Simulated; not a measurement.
# Dy2Cr4, PBE: a self-consistent calculation at fixed positions

Program: an electronic-structure code (development build), plane waves with its own PAW datasets. The cell is a known structure type with other elements put in, at an estimated volume. It was generated, and needn't be a real material.

## Input

Lengths are in Å, energies in eV and positions fractional. Keys for the starting density, mixing and convergence are left out.

```yaml
crystal:
  lattice:
    - [0.0, 3.93561067, 0.0]
    - [3.93561067, 0.0, 0.0]
    - [1.96780483, 1.96780483, -6.81156233]
  atoms:
    - { symbol: Dy, position: [0.0, 0.0, 0.0], spin: 5.0 }
    - { symbol: Dy, position: [0.75, 0.25, 0.5], spin: -5.0 }
    - { symbol: Cr, position: [0.4166, 0.4166, 0.1668], spin: 3.0 }
    - { symbol: Cr, position: [0.1666, 0.6666, 0.6668], spin: -3.0 }
    - { symbol: Cr, position: [0.3334, 0.8334, 0.3332], spin: 3.0 }
    - { symbol: Cr, position: [0.5834, 0.5834, 0.8332], spin: -3.0 }
kpoints:
  mp_grid: { grid: [5, 5, 3], shift: [0.5, 0.5, 0.0] }
magnetization:
  spin_polarized: true
scf:
  occupations: { method: fermi_dirac, width: 0.0115 }
hamiltonian:
  pseudopotentials: { kind: paw }
  xc: pbe
basis:
  ecutwfc: 420
```

## Result

- Free energy: -34717.4527 eV per cell, -5786.2421 eV per atom (its zero depends on the PAW datasets)
- Energy extrapolated to zero smearing: -34717.4474 eV per cell
- Valence electrons: 96
- k-points at the start of the run: 38
- Spin: collinear
- Total spin moment of the cell: about 0.0 μB

Electrons near each atom are the smooth valence density's integral over a sphere (radii in Å: Dy 1.40, Cr 1.40). The spheres may overlap, only waves up to 11 Å⁻¹ are summed, and the values aren't ionic charges. The spin moments are the program's own, from other spheres that don't overlap.

| Atom | Electrons | Spin moment, μB |
|---|---|---|
| Dy 1 | 17.95 | 4.81 |
| Dy 2 | 17.95 | -4.81 |
| Cr 3 | 13.79 | 1.66 |
| Cr 4 | 13.79 | 1.64 |
| Cr 5 | 13.79 | -1.65 |
| Cr 6 | 13.79 | -1.64 |

Long-wave Fourier components of the smooth valence density, as its integral over the cell times exp(-iG·r), in electrons:

| h k l | d, Å | Re | Im |
|---|---|---|---|
| 0 1 1 | 3.781 | -4.06 | -4.06 |
| 1 0 1 | 3.781 | -4.07 | 4.07 |
| 0 1 0 | 3.781 | -4.07 | 4.07 |
| 1 0 0 | 3.781 | -4.06 | -4.06 |
| 0 0 2 | 3.406 | 6.96 | 0.00 |
| 0 1 2 | 2.974 | 12.5 | -12.5 |
| 0 1 -1 | 2.974 | 12.5 | 12.5 |
| 1 0 2 | 2.974 | 12.5 | 12.5 |
| 1 0 -1 | 2.974 | 12.5 | -12.5 |
| 1 1 0 | 2.576 | 39.0 | 0.00 |
| 1 1 2 | 2.576 | 39.0 | 0.00 |
| 1 -1 1 | 2.576 | 39.0 | 0.00 |
| 1 -1 -1 | 2.576 | 39.0 | 0.00 |
| 0 1 3 | 2.240 | 22.6 | 22.6 |

This state isn't known to be the ground state. An open f shell has many self-consistent states, and a run often ends in a higher one.
